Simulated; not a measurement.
# TmB6, r2SCAN +U: a self-consistent calculation at fixed positions

Program: an electronic-structure code (development build), plane waves with its own PAW datasets. The cell is a known structure type with other elements put in, then strained and with its atoms displaced. It was generated, and needn't be a real material.

## Input

Lengths are in Å, energies in eV and positions fractional. Keys for the starting density, mixing and convergence are left out.

```yaml
crystal:
  lattice:
    - [3.943193, 0.184023, 0.037291]
    - [0.184023, 4.146853, 0.124756]
    - [0.037291, 0.124756, 3.971077]
  atoms:
    - { symbol: Tm, position: [0.995972, 0.062084, 0.978661] }
    - { symbol: B, position: [0.166677, 0.510719, 0.52396] }
    - { symbol: B, position: [0.513533, 0.192228, 0.487383] }
    - { symbol: B, position: [0.848966, 0.541322, 0.475794] }
    - { symbol: B, position: [0.48274, 0.811102, 0.521984] }
    - { symbol: B, position: [0.522266, 0.485971, 0.217957] }
    - { symbol: B, position: [0.516046, 0.476768, 0.758216] }
kpoints:
  mp_grid: { grid: [5, 4, 5], shift: [0.0, 0.0, 0.0] }
magnetization:
  spin_polarized: false
scf:
  occupations: { method: tetrahedron }
hamiltonian:
  pseudopotentials: { kind: paw }
  xc: r2scan
  hubbard:
    projectors: all-electron-ortho-atomic
    sites: [{ species: Tm, l: f, u_eff: 6.38 }]
basis:
  ecutwfc: 500
```

## Result

- Free energy: -13858.4901 eV per cell, -1979.7843 eV per atom (its zero depends on the PAW datasets)
- Valence electrons: 41
- k-points at the start of the run: 51
- Spin: not polarised

Electrons near each atom are the smooth valence density's integral over a sphere (radii in Å: Tm 1.40, B 1.15). The spheres may overlap, only waves up to 11 Å⁻¹ are summed, and the values aren't ionic charges.

| Atom | Electrons |
|---|---|
| Tm 1 | 20.84 |
| B 2 | 4.06 |
| B 3 | 3.79 |
| B 4 | 4.05 |
| B 5 | 3.65 |
| B 6 | 3.60 |
| B 7 | 3.84 |

Eigenvalues of the Hubbard occupation matrices (for one spin):

- Tm 1 4f: 0.28 1.00 1.00 1.00 1.00 1.00 1.00

Long-wave Fourier components of the smooth valence density, as its integral over the cell times exp(-iG·r), in electrons:

| h k l | d, Å | Re | Im |
|---|---|---|---|
| 0 1 0 | 4.128 | 10.2 | -6.85 |
| 0 0 1 | 3.965 | 10.5 | 2.58 |
| 1 0 0 | 3.931 | 12.3 | 0.79 |
| 1 1 0 | 2.984 | 14.9 | -5.21 |
| 0 1 1 | 2.950 | 16.3 | -4.47 |
| 1 0 1 | 2.812 | 16.1 | 2.44 |
| 0 1 -1 | 2.777 | 14.4 | -7.97 |
| 1 0 -1 | 2.771 | 15.2 | -1.32 |
| 1 -1 0 | 2.727 | 13.6 | 5.18 |
| 1 1 1 | 2.450 | 15.6 | -3.41 |
| 1 1 -1 | 2.324 | 13.7 | -6.70 |
| 1 -1 -1 | 2.278 | 14.8 | 3.71 |
| 1 -1 1 | 2.216 | 12.2 | 6.73 |
| 0 2 0 | 2.064 | 10.0 | -8.53 |

This state isn't known to be the ground state.
